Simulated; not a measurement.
# Cl4Zr2, r2SCAN: a self-consistent calculation at fixed positions

Program: an electronic-structure code (development build), plane waves with its own PAW datasets. The cell is strained, with displaced atoms. It was generated, and needn't be a real material.

## Input

Lengths are in Å, energies in eV and positions fractional. Keys for the starting density, mixing and convergence are left out.

```yaml
crystal:
  lattice:
    - [5.040102, 2.874336, -0.0171]
    - [-1.697064, 2.903832, -0.017521]
    - [-1.688147, 0.934448, 6.455688]
  atoms:
    - { symbol: Cl, position: [0.221497, 0.352926, 0.27268] }
    - { symbol: Cl, position: [0.701634, 0.847462, 0.298991] }
    - { symbol: Zr, position: [0.051664, 0.956639, 0.033745] }
    - { symbol: Zr, position: [0.492823, 0.483499, 0.005995] }
    - { symbol: Cl, position: [0.100674, 0.585503, 0.742518] }
    - { symbol: Cl, position: [0.590475, 0.047125, 0.750943] }
kpoints:
  mp_grid: { grid: [3, 6, 3], shift: [0.5, 0.5, 0.5] }
magnetization:
  spin_polarized: false
scf:
  occupations: { method: fermi_dirac }
  lower_state_search: "off"
hamiltonian:
  pseudopotentials: { kind: paw }
  xc: r2scan
basis:
  ecutwfc: 500
```

## Result

- Free energy: -12734.5958 eV per cell, -2122.4326 eV per atom (its zero depends on the PAW datasets)
- Energy extrapolated to zero smearing: -12734.5924 eV per cell
- Valence electrons: 52
- k-points at the start of the run: 27
- Spin: not polarised

Electrons near each atom are the smooth valence density's integral over a sphere (radii in Å: Cl 1.28, Zr 1.40). The spheres may overlap, only waves up to 11 Å⁻¹ are summed, and the values aren't ionic charges.

| Atom | Electrons |
|---|---|
| Cl 1 | 6.47 |
| Cl 2 | 6.26 |
| Zr 3 | 10.21 |
| Zr 4 | 10.16 |
| Cl 5 | 6.32 |
| Cl 6 | 6.35 |

Long-wave Fourier components of the smooth valence density, as its integral over the cell times exp(-iG·r), in electrons:

| h k l | d, Å | Re | Im |
|---|---|---|---|
| 0 0 1 | 6.461 | 16.8 | -2.15 |
| 1 0 0 | 5.733 | -1.43 | -3.94 |
| 1 0 -1 | 4.659 | 0.13 | -2.77 |
| 1 0 1 | 3.994 | -1.00 | -4.37 |
| 0 1 0 | 3.263 | 0.11 | 2.02 |
| 0 1 1 | 3.246 | -1.02 | -0.07 |
| 0 0 2 | 3.231 | -2.05 | -0.21 |
| 1 0 -2 | 3.020 | 1.68 | 1.30 |
| 1 -1 -1 | 2.888 | 6.23 | 7.11 |
| 1 1 0 | 2.869 | 1.54 | 8.33 |
| 2 0 0 | 2.866 | 6.57 | -11.8 |
| 1 -1 0 | 2.803 | 7.62 | 2.54 |
| 2 0 -1 | 2.784 | 8.28 | -8.28 |
| 1 1 1 | 2.766 | 8.72 | 0.77 |

This state isn't known to be the ground state.
